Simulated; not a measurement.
# O2Cu2Cs2, LDA: a self-consistent calculation at fixed positions

Program: an electronic-structure code (development build), plane waves with its own PAW datasets. The cell matches entry 1536958 of the Crystallography Open Database, at 0.981 times its volume per atom.

## Input

Lengths are in Å, energies in eV and positions fractional. Keys for the starting density, mixing and convergence are left out.

```yaml
crystal:
  lattice:
    - [2.93078838, 5.08652509, 0.0]
    - [2.93078838, -5.08652509, 0.0]
    - [0.0, 0.0, -5.05373444]
  atoms:
    - { symbol: O, position: [0.8739, 0.1261, 0.75] }
    - { symbol: O, position: [0.1261, 0.8739, 0.25] }
    - { symbol: Cu, position: [0.0, 0.0, 0.0] }
    - { symbol: Cu, position: [0.0, 0.0, 0.5] }
    - { symbol: Cs, position: [0.3285, 0.6715, 0.75] }
    - { symbol: Cs, position: [0.6715, 0.3285, 0.25] }
kpoints:
  mp_grid: { grid: [4, 4, 4], shift: [0.0, 0.0, 0.5] }
magnetization:
  spin_polarized: false
scf:
  occupations: { method: gaussian, width: 0.2074 }
  lower_state_search: "off"
hamiltonian:
  pseudopotentials: { kind: paw }
  xc: lda
basis:
  ecutwfc: 420
```

## Result

- Free energy: -25232.4960 eV per cell, -4205.4160 eV per atom (its zero depends on the PAW datasets)
- Energy extrapolated to zero smearing: -25232.4960 eV per cell
- Valence electrons: 68
- k-points at the start of the run: 14
- Spin: not polarised

Electrons near each atom are the smooth valence density's integral over a sphere (radii in Å: O 0.95, Cu 1.40, Cs 1.40). The spheres may overlap, only waves up to 11 Å⁻¹ are summed, and the values aren't ionic charges.

| Atom | Electrons |
|---|---|
| O 1 | 5.65 |
| O 2 | 5.65 |
| Cu 3 | 19.33 |
| Cu 4 | 19.33 |
| Cs 5 | 6.67 |
| Cs 6 | 6.67 |

Long-wave Fourier components of the smooth valence density, as its integral over the cell times exp(-iG·r), in electrons:

| h k l | d, Å | Re | Im |
|---|---|---|---|
| 1 -1 0 | 5.087 | 27.5 | 0.00 |
| 0 1 0 | 5.079 | 36.6 | 0.00 |
| 1 0 0 | 5.079 | 36.6 | 0.00 |
| 1 -1 1 | 3.585 | -16.8 | 0.00 |
| 1 -1 -1 | 3.585 | 16.8 | 0.00 |
| 0 1 1 | 3.582 | -0.09 | 0.00 |
| 0 1 -1 | 3.582 | 0.09 | 0.00 |
| 1 0 1 | 3.582 | 0.09 | 0.00 |
| 1 0 -1 | 3.582 | -0.09 | 0.00 |
| 1 -2 0 | 2.935 | 28.0 | 0.00 |
| 2 -1 0 | 2.935 | 28.0 | 0.00 |
| 1 1 0 | 2.931 | 43.1 | 0.00 |
| 2 -2 0 | 2.543 | 17.3 | 0.00 |
| 0 2 0 | 2.539 | 24.3 | 0.00 |

This state isn't known to be the ground state.
